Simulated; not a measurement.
# La2Pd2K2O6, RPBE: a self-consistent calculation at fixed positions

Program: an electronic-structure code (development build), plane waves with its own PAW datasets. The cell is a known structure type with other elements put in, at an estimated volume. It was generated, and needn't be a real material.

## Input

Lengths are in Å, energies in eV and positions fractional. Keys for the starting density, mixing and convergence are left out.

```yaml
crystal:
  lattice:
    - [0.0, 3.923272, 0.0]
    - [6.534883, -1.961636, 0.0]
    - [1.844542, 0.0, -7.100624]
  atoms:
    - { symbol: La, position: [0.65042, 0.30084, 0.92262] }
    - { symbol: La, position: [0.34958, 0.69916, 0.07738] }
    - { symbol: Pd, position: [0.007, 0.014, 0.22078] }
    - { symbol: Pd, position: [0.993, 0.986, 0.77922] }
    - { symbol: K, position: [0.35653, 0.71306, 0.56387] }
    - { symbol: K, position: [0.64347, 0.28694, 0.43613] }
    - { symbol: O, position: [0.8305, 0.661, 0.869] }
    - { symbol: O, position: [0.1695, 0.339, 0.131] }
    - { symbol: O, position: [0.4938, 0.9876, 0.8054] }
    - { symbol: O, position: [0.5062, 0.0124, 0.1946] }
    - { symbol: O, position: [0.1523, 0.3046, 0.726] }
    - { symbol: O, position: [0.8477, 0.6954, 0.274] }
kpoints:
  mp_grid: { grid: [5, 3, 3], shift: [0.0, 0.0, 0.0] }
magnetization:
  spin_polarized: false
scf:
  occupations: { method: fermi_dirac, width: 0.0815 }
  lower_state_search: "off"
hamiltonian:
  pseudopotentials: { kind: paw }
  xc: rpbe
basis:
  ecutwfc: 420
```

## Result

- Free energy: -32987.4227 eV per cell, -2748.9519 eV per atom (its zero depends on the PAW datasets)
- Energy extrapolated to zero smearing: -32987.4135 eV per cell
- Valence electrons: 112
- k-points at the start of the run: 23
- Spin: not polarised

Electrons near each atom are the smooth valence density's integral over a sphere (radii in Å: La 1.40, Pd 1.40, K 1.40, O 0.95). The spheres may overlap, only waves up to 11 Å⁻¹ are summed, and the values aren't ionic charges.

| Atom | Electrons |
|---|---|
| La 1 | 8.43 |
| La 2 | 8.43 |
| Pd 3 | 17.75 |
| Pd 4 | 17.75 |
| K 5 | 7.90 |
| K 6 | 7.90 |
| O 7 | 5.70 |
| O 8 | 5.70 |
| O 9 | 5.78 |
| O 10 | 5.78 |
| O 11 | 5.67 |
| O 12 | 5.67 |

Long-wave Fourier components of the smooth valence density, as its integral over the cell times exp(-iG·r), in electrons:

| h k l | d, Å | Re | Im |
|---|---|---|---|
| 0 0 1 | 7.101 | 17.4 | 0.00 |
| 0 1 0 | 6.325 | 24.7 | 0.00 |
| 0 1 1 | 5.453 | 6.10 | 0.00 |
| 0 1 -1 | 4.225 | 3.75 | 0.00 |
| 1 0 0 | 3.747 | 13.5 | 0.00 |
| 1 -1 0 | 3.747 | 13.5 | 0.00 |
| 0 0 2 | 3.550 | -27.9 | 0.00 |
| 0 1 2 | 3.494 | -27.6 | 0.00 |
| 1 0 1 | 3.421 | 5.52 | 0.00 |
| 1 -1 -1 | 3.421 | 5.52 | 0.00 |
| 1 0 -1 | 3.217 | 4.17 | 0.00 |
| 1 -1 1 | 3.217 | 4.17 | 0.00 |
| 0 2 1 | 3.204 | 2.26 | 0.00 |
| 0 2 0 | 3.163 | 4.85 | 0.00 |

This state isn't known to be the ground state.
